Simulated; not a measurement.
# Ho2In2Ag4, PBE +U: a self-consistent calculation at fixed positions

Program: an electronic-structure code (development build), plane waves with its own PAW datasets. The cell matches entry 1509820 of the Crystallography Open Database, at 1.013 times its volume per atom.

## Input

Lengths are in Å, energies in eV and positions fractional. Keys for the starting density, mixing and convergence are left out.

```yaml
crystal:
  lattice:
    - [3.46126828, 3.46126828, 6.92253657]
    - [6.92253657, 3.46126828, 3.46126828]
    - [3.46126828, 6.92253657, 3.46126828]
  atoms:
    - { symbol: Ho, position: [0.0, 0.0, 0.0], spin: 4.0 }
    - { symbol: Ho, position: [0.5, 0.5, 0.5], spin: -4.0 }
    - { symbol: In, position: [0.25, 0.25, 0.25] }
    - { symbol: In, position: [0.75, 0.75, 0.75] }
    - { symbol: Ag, position: [0.125, 0.125, 0.125] }
    - { symbol: Ag, position: [0.625, 0.625, 0.625] }
    - { symbol: Ag, position: [0.375, 0.375, 0.375] }
    - { symbol: Ag, position: [0.875, 0.875, 0.875] }
kpoints:
  mp_grid: { grid: [4, 4, 4], shift: [0.0, 0.0, 0.0] }
magnetization:
  spin_polarized: true
scf:
  occupations: { method: fermi_dirac }
hamiltonian:
  pseudopotentials: { kind: paw }
  xc: pbe
  hubbard:
    projectors: all-electron-ortho-atomic
    sites: [{ species: Ho, l: f, u: 3.35, j: 0.8 }]
basis:
  ecutwfc: 420
```

## Result

- Free energy: -64200.3950 eV per cell, -8025.0494 eV per atom (its zero depends on the PAW datasets)
- Energy extrapolated to zero smearing: -64200.2839 eV per cell
- Valence electrons: 144
- k-points at the start of the run: 36 (the crystal's symmetry wasn't imposed)
- Spin: collinear
- Total spin moment of the cell: about 0.0 μB

Electrons near each atom are the smooth valence density's integral over a sphere (radii in Å: Ho 1.40, In 1.40, Ag 1.40). The spheres may overlap, only waves up to 11 Å⁻¹ are summed, and the values aren't ionic charges. The spin moments are the program's own, from other spheres that don't overlap.

| Atom | Electrons | Spin moment, μB |
|---|---|---|
| Ho 1 | 18.86 | 3.77 |
| Ho 2 | 18.86 | -3.77 |
| In 3 | 11.50 | 0.00 |
| In 4 | 11.50 | 0.00 |
| Ag 5 | 18.14 | 0.00 |
| Ag 6 | 18.14 | 0.00 |
| Ag 7 | 18.14 | 0.00 |
| Ag 8 | 18.14 | 0.00 |

Long-wave Fourier components of the smooth valence density, as its integral over the cell times exp(-iG·r), in electrons:

| h k l | d, Å | Re | Im |
|---|---|---|---|
| 0 1 1 | 3.997 | 13.0 | 0.00 |
| 1 0 1 | 3.997 | 13.0 | 0.00 |
| 1 1 0 | 3.997 | 13.0 | 0.00 |
| 2 2 2 | 3.997 | 13.0 | 0.00 |
| 1 2 1 | 3.461 | -9.07 | 0.00 |
| 1 1 2 | 3.461 | -9.07 | 0.00 |
| 2 1 1 | 3.461 | -9.07 | 0.00 |
| 1 -1 0 | 2.447 | 77.4 | 0.00 |
| 0 1 -1 | 2.447 | 77.4 | 0.00 |
| 1 0 -1 | 2.447 | 77.4 | 0.00 |
| 2 3 3 | 2.447 | 77.4 | 0.00 |
| 3 2 3 | 2.447 | 77.4 | 0.00 |
| 3 3 2 | 2.447 | 77.4 | 0.00 |
| 0 2 0 | 2.087 | 9.60 | 0.00 |

This state isn't known to be the ground state. An open f shell has many self-consistent states, and a run often ends in a higher one.
